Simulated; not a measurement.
# Pb2Au4, a composed functional: a self-consistent calculation at fixed positions

Program: an electronic-structure code (development build), plane waves with its own PAW datasets. The cell is strained, with displaced atoms. It was generated, and needn't be a real material.

## Input

Lengths are in Å, energies in eV and positions fractional. Keys for the starting density, mixing and convergence are left out.

```yaml
crystal:
  lattice:
    - [-0.018173, 3.992258, 3.963384]
    - [3.968679, -0.017178, 3.962388]
    - [3.951388, 3.973972, 0.000113]
  atoms:
    - { symbol: Pb, position: [0.019142, 0.01209, 0.011698] }
    - { symbol: Pb, position: [0.243004, 0.260887, 0.266451] }
    - { symbol: Au, position: [0.600836, 0.583694, 0.737368] }
    - { symbol: Au, position: [0.138313, 0.609497, 0.612815] }
    - { symbol: Au, position: [0.631407, 0.662412, 0.148511] }
    - { symbol: Au, position: [0.664528, 0.151804, 0.591094] }
kpoints:
  mp_grid: { grid: [4, 4, 4], shift: [0.5, 0.5, 0.0] }
magnetization:
  spin_polarized: false
scf:
  occupations: { method: fermi_dirac }
  lower_state_search: "off"
hamiltonian:
  pseudopotentials: { kind: paw }
  xc:
    exchange: { pbe: { weight: 1.0, kappa: 0.913, mu: 0.1353 } }
    correlation: pbe
basis:
  ecutwfc: 420
```

## Result

- Free energy: -75573.6616 eV per cell, -12595.6103 eV per atom (its zero depends on the PAW datasets)
- Energy extrapolated to zero smearing: -75573.6262 eV per cell
- Valence electrons: 104
- k-points at the start of the run: 32
- Spin: not polarised

Electrons near each atom are the smooth valence density's integral over a sphere (radii in Å: Pb 1.40, Au 1.40). The spheres may overlap, only waves up to 11 Å⁻¹ are summed, and the values aren't ionic charges.

| Atom | Electrons |
|---|---|
| Pb 1 | 11.95 |
| Pb 2 | 11.96 |
| Au 3 | 17.88 |
| Au 4 | 17.85 |
| Au 5 | 17.88 |
| Au 6 | 17.85 |

Long-wave Fourier components of the smooth valence density, as its integral over the cell times exp(-iG·r), in electrons:

| h k l | d, Å | Re | Im |
|---|---|---|---|
| 1 0 0 | 4.604 | -9.91 | 10.2 |
| 0 1 0 | 4.602 | -14.6 | 6.83 |
| 1 1 1 | 4.576 | -12.0 | -10.8 |
| 0 0 1 | 4.576 | -7.29 | 10.1 |
| 1 0 1 | 3.992 | -5.42 | 0.64 |
| 0 1 1 | 3.969 | 1.03 | 0.78 |
| 1 1 0 | 3.963 | 7.22 | -1.10 |
| 1 -1 0 | 2.827 | 13.8 | 4.30 |
| 2 1 1 | 2.813 | 11.1 | -11.5 |
| 0 1 -1 | 2.812 | 9.90 | 14.6 |
| 1 0 -1 | 2.805 | 8.94 | 4.68 |
| 1 2 1 | 2.804 | 11.5 | -3.95 |
| 1 1 2 | 2.802 | 19.9 | 13.2 |
| 2 0 1 | 2.410 | 21.5 | 12.9 |

This state isn't known to be the ground state.
